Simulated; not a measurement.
# C2Sm, a composed functional: a self-consistent calculation at fixed positions

Program: an electronic-structure code (development build), plane waves with its own PAW datasets. The cell is a known structure type with other elements put in, at an estimated volume. It was generated, and needn't be a real material.

## Input

Lengths are in Å, energies in eV and positions fractional. Keys for the starting density, mixing and convergence are left out.

```yaml
crystal:
  lattice:
    - [0.0, 3.760041, 0.0]
    - [3.760041, 0.0, 0.0]
    - [1.880021, 1.880021, -3.172215]
  atoms:
    - { symbol: C, position: [0.396, 0.396, 0.208] }
    - { symbol: C, position: [0.604, 0.604, 0.792] }
    - { symbol: Sm, position: [0.0, 0.0, 0.0], spin: 5.0 }
kpoints:
  mp_grid: { grid: [6, 6, 6], shift: [0, 0, 0] }
magnetization:
  spin_polarized: true
scf:
  occupations: { method: gaussian, width: 0.0336 }
hamiltonian:
  pseudopotentials: { kind: paw }
  xc:
    exchange: hjs_pbesol
    correlation: pbesol
    exx: { coeff: 0.23, omega: 0.264 }
basis:
  ecutwfc: 420
```

## Result

- Free energy: -8666.5519 eV per cell, -2888.8506 eV per atom (its zero depends on the PAW datasets)
- Energy extrapolated to zero smearing: -8666.5516 eV per cell
- Valence electrons: 24
- k-points at the start of the run: 30
- Spin: collinear
- Total spin moment of the cell: about 5.4 μB

Electrons near each atom are the smooth valence density's integral over a sphere (radii in Å: C 1.06, Sm 1.40). The spheres may overlap, only waves up to 11 Å⁻¹ are summed, and the values aren't ionic charges. The spin moments are the program's own, from other spheres that don't overlap.

| Atom | Electrons | Spin moment, μB |
|---|---|---|
| C 1 | 4.16 | -0.01 |
| C 2 | 4.16 | -0.01 |
| Sm 3 | 13.67 | 5.16 |

Long-wave Fourier components of the smooth valence density, as its integral over the cell times exp(-iG·r), in electrons:

| h k l | d, Å | Re | Im |
|---|---|---|---|
| 0 1 0 | 3.235 | 5.25 | 0.00 |
| 0 1 1 | 3.235 | 5.24 | 0.00 |
| 1 0 0 | 3.235 | 5.25 | 0.00 |
| 1 0 1 | 3.235 | 5.25 | 0.00 |
| 0 0 1 | 3.172 | 10.2 | 0.00 |
| 1 1 1 | 2.659 | 11.8 | 0.00 |
| 1 -1 0 | 2.659 | 11.8 | 0.00 |
| 1 1 0 | 2.038 | 5.92 | 0.00 |
| 1 1 2 | 2.038 | 5.91 | 0.00 |
| 1 -1 1 | 2.038 | 5.89 | 0.00 |
| 1 -1 -1 | 2.038 | 5.89 | 0.00 |
| 0 2 1 | 1.880 | 6.63 | 0.00 |
| 2 0 1 | 1.880 | 6.62 | 0.00 |
| 0 1 2 | 1.843 | 4.97 | 0.00 |

This state isn't known to be the ground state. An open f shell has many self-consistent states, and a run often ends in a higher one.
